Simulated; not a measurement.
# CaSnH2O6, PBE: a self-consistent calculation at fixed positions

Program: an electronic-structure code (development build), plane waves with its own PAW datasets. The cell is a known structure type with other elements put in, at an estimated volume. It was generated, and needn't be a real material.

## Input

Lengths are in Å, energies in eV and positions fractional. Keys for the starting density, mixing and convergence are left out.

```yaml
crystal:
  lattice:
    - [2.430813, 4.210291, 0.0]
    - [-2.430813, 4.210291, 0.0]
    - [-2.430813, 1.403427, 5.364001]
  atoms:
    - { symbol: Ca, position: [0.0, 0.0, 0.0] }
    - { symbol: Sn, position: [0.5, 0.0, 0.5] }
    - { symbol: H, position: [0.2395, 0.521, 0.7185] }
    - { symbol: H, position: [0.7605, 0.479, 0.2815] }
    - { symbol: O, position: [0.508, 0.219, 0.7251] }
    - { symbol: O, position: [0.273, 0.7829, 0.7251] }
    - { symbol: O, position: [0.9441, 0.5479, 0.7251] }
    - { symbol: O, position: [0.492, 0.781, 0.2749] }
    - { symbol: O, position: [0.727, 0.2171, 0.2749] }
    - { symbol: O, position: [0.0559, 0.4521, 0.2749] }
kpoints:
  mp_grid: { grid: [5, 5, 4], shift: [0.0, 0.5, 0.5] }
magnetization:
  spin_polarized: false
scf:
  occupations: { method: gaussian, width: 0.1235 }
  lower_state_search: "off"
hamiltonian:
  pseudopotentials: { kind: paw }
  xc: pbe
basis:
  ecutwfc: 420
```

## Result

- Free energy: -11269.2997 eV per cell, -1126.9300 eV per atom (its zero depends on the PAW datasets)
- Energy extrapolated to zero smearing: -11269.2366 eV per cell
- Valence electrons: 62
- k-points at the start of the run: 50
- Spin: not polarised

Electrons near each atom are the smooth valence density's integral over a sphere (radii in Å: Ca 1.40, Sn 1.40, H 0.66, O 0.95). The spheres may overlap, only waves up to 11 Å⁻¹ are summed, and the values aren't ionic charges.

| Atom | Electrons |
|---|---|
| Ca 1 | 8.52 |
| Sn 2 | 12.79 |
| H 3 | 0.63 |
| H 4 | 0.63 |
| O 5 | 5.54 |
| O 6 | 5.54 |
| O 7 | 5.54 |
| O 8 | 5.54 |
| O 9 | 5.54 |
| O 10 | 5.54 |

Long-wave Fourier components of the smooth valence density, as its integral over the cell times exp(-iG·r), in electrons:

| h k l | d, Å | Re | Im |
|---|---|---|---|
| 0 0 1 | 5.364 | -8.75 | 0.00 |
| 0 1 1 | 4.073 | -4.94 | 0.00 |
| 1 0 0 | 4.073 | -4.94 | 0.00 |
| 1 1 0 | 4.073 | -4.94 | 0.00 |
| 0 1 0 | 3.730 | 9.27 | 0.00 |
| 1 0 -1 | 3.730 | 9.27 | 0.00 |
| 1 1 1 | 3.730 | 9.27 | 0.00 |
| 0 1 2 | 2.909 | 19.6 | 0.00 |
| 1 0 1 | 2.909 | 19.6 | 0.00 |
| 1 1 -1 | 2.909 | 19.6 | 0.00 |
| 0 0 2 | 2.682 | -11.4 | 0.00 |
| 0 1 -1 | 2.557 | 1.05 | 0.00 |
| 1 0 -2 | 2.557 | 1.05 | 0.00 |
| 1 1 2 | 2.557 | 1.05 | 0.00 |

This state isn't known to be the ground state.
